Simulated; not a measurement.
# CsMg2Sb2, r2SCAN: a self-consistent calculation at fixed positions

Program: an electronic-structure code (development build), plane waves with its own PAW datasets. The cell is a known structure type with other elements put in, then strained and with its atoms displaced. It was generated, and needn't be a real material.

## Input

Lengths are in Å, energies in eV and positions fractional. Keys for the starting density, mixing and convergence are left out.

```yaml
crystal:
  lattice:
    - [-0.018539, 4.190828, 0.004865]
    - [4.20442, -0.018539, 0.00233]
    - [2.088697, 2.077285, -7.606666]
  atoms:
    - { symbol: Cs, position: [0.036582, 0.942066, 0.014878] }
    - { symbol: Mg, position: [0.637729, 0.333273, 0.538136] }
    - { symbol: Mg, position: [0.244985, 0.778646, 0.471186] }
    - { symbol: Sb, position: [0.364818, 0.415007, 0.220215] }
    - { symbol: Sb, position: [0.660195, 0.707357, 0.719315] }
kpoints:
  mp_grid: { grid: [5, 5, 3], shift: [0.0, 0.5, 0.5] }
magnetization:
  spin_polarized: false
scf:
  occupations: { method: fermi_dirac, width: 0.0157 }
  lower_state_search: "off"
hamiltonian:
  pseudopotentials: { kind: paw }
  xc: r2scan
basis:
  ecutwfc: 500
```

## Result

- Free energy: -22536.8552 eV per cell, -4507.3710 eV per atom (its zero depends on the PAW datasets)
- Energy extrapolated to zero smearing: -22536.8537 eV per cell
- Valence electrons: 59
- k-points at the start of the run: 38
- Spin: not polarised

Electrons near each atom are the smooth valence density's integral over a sphere (radii in Å: Cs 1.40, Mg 1.40, Sb 1.40). The spheres may overlap, only waves up to 11 Å⁻¹ are summed, and the values aren't ionic charges.

| Atom | Electrons |
|---|---|
| Cs 1 | 6.79 |
| Mg 2 | 9.21 |
| Mg 3 | 9.10 |
| Sb 4 | 13.23 |
| Sb 5 | 13.38 |

Long-wave Fourier components of the smooth valence density, as its integral over the cell times exp(-iG·r), in electrons:

| h k l | d, Å | Re | Im |
|---|---|---|---|
| 0 0 1 | 7.610 | -10.8 | -0.16 |
| 0 1 0 | 4.054 | -10.5 | 7.68 |
| 0 1 1 | 4.051 | -7.06 | 2.38 |
| 1 0 0 | 4.043 | -13.5 | -1.88 |
| 1 0 1 | 4.038 | -11.1 | -2.82 |
| 0 0 2 | 3.805 | -1.26 | -9.53 |
| 0 1 -1 | 3.239 | 15.3 | -6.56 |
| 0 1 2 | 3.235 | 7.55 | 3.83 |
| 1 0 -1 | 3.235 | 25.2 | -1.55 |
| 1 0 2 | 3.227 | 15.3 | 2.37 |
| 1 -1 0 | 2.981 | 10.1 | -4.38 |
| 1 1 1 | 2.955 | 5.12 | -4.28 |
| 1 -1 -1 | 2.777 | 9.50 | 5.77 |
| 1 -1 1 | 2.775 | 12.1 | 6.80 |

This state isn't known to be the ground state.
